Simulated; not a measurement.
# Au2Rb2Se2, PBE: a self-consistent calculation at fixed positions

Program: an electronic-structure code (development build), plane waves with its own PAW datasets. The cell is strained, with displaced atoms. It was generated, and needn't be a real material.

## Input

Lengths are in Å, energies in eV and positions fractional. Keys for the starting density, mixing and convergence are left out.

```yaml
crystal:
  lattice:
    - [3.420244, 4.287973, -0.016099]
    - [3.452543, -4.314263, -0.013194]
    - [0.029129, 0.002352, -6.920595]
  atoms:
    - { symbol: Au, position: [0.019398, 0.988009, 0.021186] }
    - { symbol: Au, position: [0.004928, 0.006336, 0.504119] }
    - { symbol: Rb, position: [0.39589, 0.625735, 0.745768] }
    - { symbol: Rb, position: [0.646441, 0.364832, 0.233421] }
    - { symbol: Se, position: [0.748804, 0.218113, 0.758685] }
    - { symbol: Se, position: [0.21173, 0.789096, 0.247339] }
kpoints:
  mp_grid: { grid: [4, 4, 3], shift: [0.0, 0.5, 0.5] }
magnetization:
  spin_polarized: false
scf:
  occupations: { method: fermi_dirac }
  lower_state_search: "off"
hamiltonian:
  pseudopotentials: { kind: paw }
  xc: pbe
basis:
  ecutwfc: 420
```

## Result

- Free energy: -43775.3254 eV per cell, -7295.8876 eV per atom (its zero depends on the PAW datasets)
- Energy extrapolated to zero smearing: -43775.3254 eV per cell
- Valence electrons: 88
- k-points at the start of the run: 24
- Spin: not polarised

Electrons near each atom are the smooth valence density's integral over a sphere (radii in Å: Au 1.40, Rb 1.40, Se 1.40). The spheres may overlap, only waves up to 11 Å⁻¹ are summed, and the values aren't ionic charges.

| Atom | Electrons |
|---|---|
| Au 1 | 17.84 |
| Au 2 | 17.74 |
| Rb 3 | 7.46 |
| Rb 4 | 7.46 |
| Se 5 | 14.91 |
| Se 6 | 15.17 |

Long-wave Fourier components of the smooth valence density, as the integral over the cell of the density times exp(-iG·r), in electrons:

| h k l | d, Å | Re | Im |
|---|---|---|---|
| 0 0 1 | 6.920 | 1.48 | -1.77 |
| 0 1 0 | 5.389 | 29.5 | 0.11 |
| 1 0 0 | 5.349 | 26.1 | -0.74 |
| 1 -1 0 | 4.301 | 4.37 | -6.36 |
| 0 1 1 | 4.265 | 16.8 | -1.80 |
| 1 0 1 | 4.247 | -18.2 | -6.13 |
| 0 1 -1 | 4.239 | -17.3 | 3.07 |
| 1 0 -1 | 4.218 | 17.3 | 5.63 |
| 1 -1 1 | 3.654 | -19.8 | -4.36 |
| 1 -1 -1 | 3.652 | 17.1 | -2.43 |
| 0 0 2 | 3.460 | -7.74 | -4.51 |
| 1 1 0 | 3.436 | 58.6 | -0.17 |
| 1 1 1 | 3.088 | -1.08 | -1.15 |
| 1 1 -1 | 3.067 | 3.09 | 1.93 |

This state isn't known to be the ground state.
